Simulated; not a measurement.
# O3SnP, r2SCAN: a self-consistent calculation at fixed positions

Program: an electronic-structure code (development build), plane waves with its own PAW datasets. The cell is a known structure type with other elements put in, at an estimated volume. It was generated, and needn't be a real material.

## Input

Lengths are in Å, energies in eV and positions fractional. Keys for the starting density, mixing and convergence are left out.

```yaml
crystal:
  lattice:
    - [3.826099, 0.0, 0.0]
    - [0.0, 3.826099, 0.0]
    - [0.0, 0.0, 3.826099]
  atoms:
    - { symbol: O, position: [0.5, 0.0, 0.0] }
    - { symbol: O, position: [0.0, 0.5, 0.0] }
    - { symbol: O, position: [0.0, 0.0, 0.5] }
    - { symbol: Sn, position: [0.0, 0.0, 0.0] }
    - { symbol: P, position: [0.5, 0.5, 0.5] }
kpoints:
  mp_grid: { grid: [5, 5, 5], shift: [0.0, 0.0, 0.0] }
magnetization:
  spin_polarized: false
scf:
  occupations: { method: cold, width: 0.0832 }
  lower_state_search: "off"
hamiltonian:
  pseudopotentials: { kind: paw }
  xc: r2scan
basis:
  ecutwfc: 500
```

## Result

- Free energy: -8497.0107 eV per cell, -1699.4021 eV per atom (its zero depends on the PAW datasets)
- Energy extrapolated to zero smearing: -8497.0097 eV per cell
- Valence electrons: 37
- k-points at the start of the run: 10
- Spin: not polarised

Electrons near each atom are the smooth valence density's integral over a sphere (radii in Å: O 0.95, Sn 1.40, P 1.39). The spheres may overlap, only waves up to 11 Å⁻¹ are summed, and the values aren't ionic charges.

| Atom | Electrons |
|---|---|
| O 1 | 5.82 |
| O 2 | 5.82 |
| O 3 | 5.82 |
| Sn 4 | 13.79 |
| P 5 | 3.61 |

Long-wave Fourier components of the smooth valence density, as its integral over the cell times exp(-iG·r), in electrons:

| h k l | d, Å | Re | Im |
|---|---|---|---|
| 0 0 1 | 3.826 | 12.3 | 0.00 |
| 0 1 0 | 3.826 | 12.3 | 0.00 |
| 1 0 0 | 3.826 | 12.3 | 0.00 |
| 0 1 1 | 2.705 | 4.35 | 0.00 |
| 0 1 -1 | 2.705 | 4.35 | 0.00 |
| 1 0 1 | 2.705 | 4.35 | 0.00 |
| 1 0 -1 | 2.705 | 4.35 | 0.00 |
| 1 1 0 | 2.705 | 4.35 | 0.00 |
| 1 -1 0 | 2.705 | 4.35 | 0.00 |
| 1 1 1 | 2.209 | -4.88 | 0.00 |
| 1 1 -1 | 2.209 | -4.88 | 0.00 |
| 1 -1 1 | 2.209 | -4.88 | 0.00 |
| 1 -1 -1 | 2.209 | -4.88 | 0.00 |
| 0 0 2 | 1.913 | 13.9 | 0.00 |

This state isn't known to be the ground state.
